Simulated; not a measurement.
# Rh3Pa, PBE: a self-consistent calculation at fixed positions

Program: an electronic-structure code (development build), plane waves with its own PAW datasets. The cell is strained, with displaced atoms. It was generated, and needn't be a real material.

## Input

Lengths are in Å, energies in eV and positions fractional. Keys for the starting density, mixing and convergence are left out.

```yaml
crystal:
  lattice:
    - [4.000512, 0.019486, 0.015708]
    - [0.019486, 4.003914, 0.028668]
    - [0.015708, 0.028668, 3.971347]
  atoms:
    - { symbol: Rh, position: [0.983975, 0.493337, 0.551868] }
    - { symbol: Rh, position: [0.483558, 0.987911, 0.471227] }
    - { symbol: Rh, position: [0.510861, 0.465001, 0.976734] }
    - { symbol: Pa, position: [0.010017, 0.974628, 0.012111] }
kpoints:
  mp_grid: { grid: [5, 5, 5], shift: [0.5, 0.0, 0.5] }
magnetization:
  spin_polarized: false
scf:
  occupations: { method: fermi_dirac }
  lower_state_search: "off"
hamiltonian:
  pseudopotentials: { kind: paw }
  xc: pbe
basis:
  ecutwfc: 420
```

## Result

- Free energy: -32859.4711 eV per cell, -8214.8678 eV per atom (its zero depends on the PAW datasets)
- Energy extrapolated to zero smearing: -32859.4088 eV per cell
- Valence electrons: 64
- k-points at the start of the run: 63
- Spin: not polarised

Electrons near each atom are the smooth valence density's integral over a sphere (radii in Å: Rh 1.40, Pa 1.40). The spheres may overlap, only waves up to 11 Å⁻¹ are summed, and the values aren't ionic charges.

| Atom | Electrons |
|---|---|
| Rh 1 | 16.57 |
| Rh 2 | 16.54 |
| Rh 3 | 16.55 |
| Pa 4 | 10.09 |

Long-wave Fourier components of the smooth valence density, as its integral over the cell times exp(-iG·r), in electrons:

| h k l | d, Å | Re | Im |
|---|---|---|---|
| 0 1 0 | 4.003 | -5.64 | -1.25 |
| 1 0 0 | 4.000 | -5.82 | 0.39 |
| 0 0 1 | 3.971 | -5.11 | 3.16 |
| 1 1 0 | 2.844 | -5.87 | -1.33 |
| 0 1 1 | 2.840 | -5.41 | -8.81 |
| 1 0 1 | 2.829 | -6.15 | 3.81 |
| 1 -1 0 | 2.816 | -6.49 | -4.70 |
| 1 0 -1 | 2.807 | -4.87 | -2.80 |
| 0 1 -1 | 2.799 | -6.69 | 4.91 |
| 1 1 1 | 2.329 | 26.2 | 3.87 |
| 1 -1 -1 | 2.302 | 25.4 | -1.97 |
| 1 1 -1 | 2.295 | 25.8 | 4.11 |
| 1 -1 1 | 2.292 | 26.0 | -2.33 |
| 0 2 0 | 2.002 | 20.7 | 4.88 |

This state isn't known to be the ground state.
